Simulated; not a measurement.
# LiZnP, PBE: a self-consistent calculation at fixed positions

Program: an electronic-structure code (development build), plane waves with its own PAW datasets. The cell is strained, with displaced atoms. It was generated, and needn't be a real material.

## Input

Lengths are in Å, energies in eV and positions fractional. Keys for the starting density, mixing and convergence are left out.

```yaml
crystal:
  lattice:
    - [0.080952, 2.899467, 2.78183]
    - [2.692582, 0.131613, 2.731169]
    - [2.82745, 2.983673, -0.003255]
  atoms:
    - { symbol: Li, position: [0.728155, 0.789485, 0.758075] }
    - { symbol: Zn, position: [0.213931, 0.279574, 0.240787] }
    - { symbol: P, position: [0.012759, 0.911524, 0.000196] }
kpoints:
  mp_grid: { grid: [6, 6, 6], shift: [0.0, 0.0, 0.0] }
magnetization:
  spin_polarized: false
scf:
  occupations: { method: tetrahedron }
  lower_state_search: "off"
hamiltonian:
  pseudopotentials: { kind: paw }
  xc: pbe
basis:
  ecutwfc: 420
```

## Result

- Free energy: -4279.8636 eV per cell, -1426.6212 eV per atom (its zero depends on the PAW datasets)
- Valence electrons: 20
- k-points at the start of the run: 112
- Spin: not polarised

Electrons near each atom are the smooth valence density's integral over a sphere (radii in Å: Li 1.40, Zn 1.40, P 1.39). The spheres may overlap, only waves up to 11 Å⁻¹ are summed, and the values aren't ionic charges.

| Atom | Electrons |
|---|---|
| Li 1 | 3.25 |
| Zn 2 | 11.74 |
| P 3 | 5.08 |

Long-wave Fourier components of the smooth valence density, as the integral over the cell of the density times exp(-iG·r), in electrons:

| h k l | d, Å | Re | Im |
|---|---|---|---|
| 0 0 1 | 3.297 | 2.88 | -6.85 |
| 1 1 1 | 3.288 | 0.78 | 7.87 |
| 1 0 0 | 3.168 | 3.74 | -6.70 |
| 0 1 0 | 3.090 | 0.56 | -5.46 |
| 1 0 1 | 2.869 | -8.00 | -2.62 |
| 1 1 0 | 2.757 | -8.45 | 0.60 |
| 0 1 1 | 2.713 | -8.34 | 2.34 |
| 1 1 2 | 2.052 | 8.20 | 0.87 |
| 2 1 1 | 2.006 | 7.77 | 2.12 |
| 0 1 -1 | 1.970 | 7.73 | -1.70 |
| 1 0 -1 | 1.954 | 7.83 | 1.30 |
| 1 2 1 | 1.914 | 7.48 | -1.01 |
| 1 -1 0 | 1.899 | 6.99 | 2.92 |
| 2 1 2 | 1.759 | 2.19 | -3.93 |

This state isn't known to be the ground state.
